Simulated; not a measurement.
# Ag8S12Te5, PBE: a self-consistent calculation at fixed positions

Program: an electronic-structure code (development build), plane waves with its own PAW datasets. The cell is a crystal's, with a point defect. It was generated, and needn't be a real material.

## Input

Lengths are in Å, energies in eV and positions fractional. Keys for the starting density, mixing and convergence are left out.

```yaml
crystal:
  lattice:
    - [3.631341, 0.035713, 7.033432]
    - [3.521127, -6.064496, -0.080995]
    - [6.78971, 5.945319, -7.085291]
  atoms:
    - { symbol: Ag, position: [0.298202, 0.624502, 0.168511] }
    - { symbol: Ag, position: [0.82704, 0.165144, 0.694062] }
    - { symbol: Ag, position: [0.278534, 0.186658, 0.658881] }
    - { symbol: Ag, position: [0.772244, 0.717329, 0.148691] }
    - { symbol: S, position: [0.139634, 0.901219, 0.702959] }
    - { symbol: S, position: [0.621589, 0.461649, 0.184391] }
    - { symbol: S, position: [0.02464, 0.82902, 0.089199] }
    - { symbol: S, position: [0.529775, 0.303986, 0.582724] }
    - { symbol: Ag, position: [0.123495, 0.135175, 0.03796] }
    - { symbol: Ag, position: [0.616987, 0.659413, 0.528041] }
    - { symbol: Ag, position: [0.452667, 0.696744, 0.836321] }
    - { symbol: Ag, position: [0.912209, 0.232162, 0.339059] }
    - { symbol: Te, position: [0.110011, 0.704585, 0.492675] }
    - { symbol: Te, position: [0.549787, 0.208171, 0.010636] }
    - { symbol: Te, position: [0.464406, 0.172301, 0.351498] }
    - { symbol: Te, position: [0.955047, 0.631194, 0.858163] }
    - { symbol: S, position: [0.384139, 0.859057, 0.414676] }
    - { symbol: S, position: [0.860675, 0.364104, 0.882537] }
    - { symbol: S, position: [0.343807, 0.433132, 0.868059] }
    - { symbol: S, position: [0.849717, 0.890381, 0.379543] }
    - { symbol: S, position: [0.425534, 0.973534, 0.057952] }
    - { symbol: S, position: [0.957513, 0.478518, 0.555845] }
    - { symbol: S, position: [0.147035, 0.350791, 0.240471] }
    - { symbol: S, position: [0.659827, 0.847803, 0.766902] }
    - { symbol: Te, position: [0.827887, 0.033802, 0.895524] }
kpoints:
  mp_grid: { grid: [3, 3, 2], shift: [0.0, 0.0, 0.5] }
magnetization:
  spin_polarized: false
scf:
  occupations: { method: fermi_dirac }
  lower_state_search: "off"
hamiltonian:
  pseudopotentials: { kind: paw }
  xc: pbe
basis:
  ecutwfc: 420
```

## Result

- Free energy: -106441.6746 eV per cell, -4257.6670 eV per atom (its zero depends on the PAW datasets)
- Energy extrapolated to zero smearing: -106441.5587 eV per cell
- Valence electrons: 304
- k-points at the start of the run: 9
- Spin: not polarised

Electrons near each atom are the smooth valence density's integral over a sphere (radii in Å: Ag 1.40, S 1.32, Te 1.40). The spheres may overlap, only waves up to 11 Å⁻¹ are summed, and the values aren't ionic charges.

| Atom | Electrons |
|---|---|
| Ag 1 | 18.02 |
| Ag 2 | 18.17 |
| Ag 3 | 17.87 |
| Ag 4 | 17.95 |
| S 5 | 5.19 |
| S 6 | 5.29 |
| S 7 | 5.35 |
| S 8 | 5.20 |
| Ag 9 | 18.16 |
| Ag 10 | 18.03 |
| Ag 11 | 18.07 |
| Ag 12 | 17.85 |
| Te 13 | 13.99 |
| Te 14 | 14.19 |
| Te 15 | 13.83 |
| Te 16 | 14.17 |
| S 17 | 5.26 |
| S 18 | 5.64 |
| S 19 | 5.35 |
| S 20 | 5.29 |
| S 21 | 5.41 |
| S 22 | 5.22 |
| S 23 | 5.17 |
| S 24 | 5.57 |
| Te 25 | 14.60 |

Long-wave Fourier components of the smooth valence density, as its integral over the cell times exp(-iG·r), in electrons:

| h k l | d, Å | Re | Im |
|---|---|---|---|
| 0 0 1 | 10.987 | 16.0 | 9.21 |
| 1 0 0 | 7.478 | 3.88 | 10.6 |
| 1 0 -1 | 7.067 | 11.4 | 0.14 |
| 0 1 0 | 6.819 | 7.50 | -3.12 |
| 0 1 -1 | 6.043 | 5.75 | -7.39 |
| 1 1 -1 | 5.604 | -0.44 | 4.60 |
| 1 1 0 | 5.581 | 7.17 | -3.67 |
| 0 1 1 | 5.574 | 11.0 | 14.2 |
| 1 0 1 | 5.564 | -5.31 | 0.04 |
| 0 0 2 | 5.494 | 2.90 | -3.82 |
| 1 0 -2 | 5.081 | 16.9 | -9.37 |
| 1 -1 0 | 4.629 | 13.7 | 14.7 |
| 1 1 -2 | 4.557 | 1.19 | -10.5 |
| 1 1 1 | 4.521 | 7.55 | 15.9 |

This state isn't known to be the ground state.
